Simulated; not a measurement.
# Si2Ni2Sr3, PBE: a self-consistent calculation at fixed positions

Program: an electronic-structure code (development build), plane waves with its own PAW datasets. The cell is a crystal's, with a point defect. It was generated, and needn't be a real material.

## Input

Lengths are in Å, energies in eV and positions fractional. Keys for the starting density, mixing and convergence are left out.

```yaml
crystal:
  lattice:
    - [-0.062108, 0.008488, 4.753159]
    - [3.900063, -0.017444, -0.05239]
    - [1.940388, 9.062349, -2.38607]
  atoms:
    - { symbol: Si, position: [0.375028, 0.641647, 0.740006] }
    - { symbol: Ni, position: [0.620299, 0.373685, 0.285768] }
    - { symbol: Si, position: [0.429631, 0.114158, 0.880426] }
    - { symbol: Ni, position: [0.578783, 0.005832, 0.14098] }
    - { symbol: Sr, position: [0.987672, 0.494973, 0.995578] }
    - { symbol: Sr, position: [0.205432, 0.860565, 0.378457] }
    - { symbol: Sr, position: [0.746882, 0.159586, 0.611099] }
kpoints:
  mp_grid: { grid: [4, 5, 2], shift: [0.0, 0.0, 0.5] }
magnetization:
  spin_polarized: false
scf:
  occupations: { method: fermi_dirac }
  lower_state_search: "off"
hamiltonian:
  pseudopotentials: { kind: paw }
  xc: pbe
basis:
  ecutwfc: 420
```

## Result

- Free energy: -23584.5649 eV per cell, -3369.2236 eV per atom (its zero depends on the PAW datasets)
- Energy extrapolated to zero smearing: -23584.4931 eV per cell
- Valence electrons: 74
- k-points at the start of the run: 20
- Spin: not polarised

Electrons near each atom are the smooth valence density's integral over a sphere (radii in Å: Si 1.40, Ni 1.38, Sr 1.40). The spheres may overlap, only waves up to 11 Å⁻¹ are summed, and the values aren't ionic charges.

| Atom | Electrons |
|---|---|
| Si 1 | 3.47 |
| Ni 2 | 17.57 |
| Si 3 | 3.52 |
| Ni 4 | 17.65 |
| Sr 5 | 8.07 |
| Sr 6 | 8.10 |
| Sr 7 | 8.12 |

Long-wave Fourier components of the smooth valence density, as its integral over the cell times exp(-iG·r), in electrons:

| h k l | d, Å | Re | Im |
|---|---|---|---|
| 0 0 1 | 9.075 | 5.13 | -24.7 |
| 1 0 0 | 4.601 | -20.9 | 16.6 |
| 1 0 -1 | 4.593 | -12.1 | -16.0 |
| 0 0 2 | 4.537 | -11.4 | -6.06 |
| 0 1 0 | 3.819 | 5.76 | -11.6 |
| 0 1 1 | 3.805 | -3.28 | -0.99 |
| 1 0 1 | 3.743 | 7.45 | 19.1 |
| 1 0 -2 | 3.731 | 5.11 | -16.9 |
| 0 1 -1 | 3.291 | 7.79 | 3.54 |
| 0 1 2 | 3.264 | -0.50 | -9.40 |
| 1 -1 -1 | 3.054 | 5.57 | -1.19 |
| 0 0 3 | 3.025 | 6.29 | 4.92 |
| 1 1 0 | 2.976 | 5.43 | 7.84 |
| 1 -1 0 | 2.903 | -23.0 | -8.93 |

This state isn't known to be the ground state.
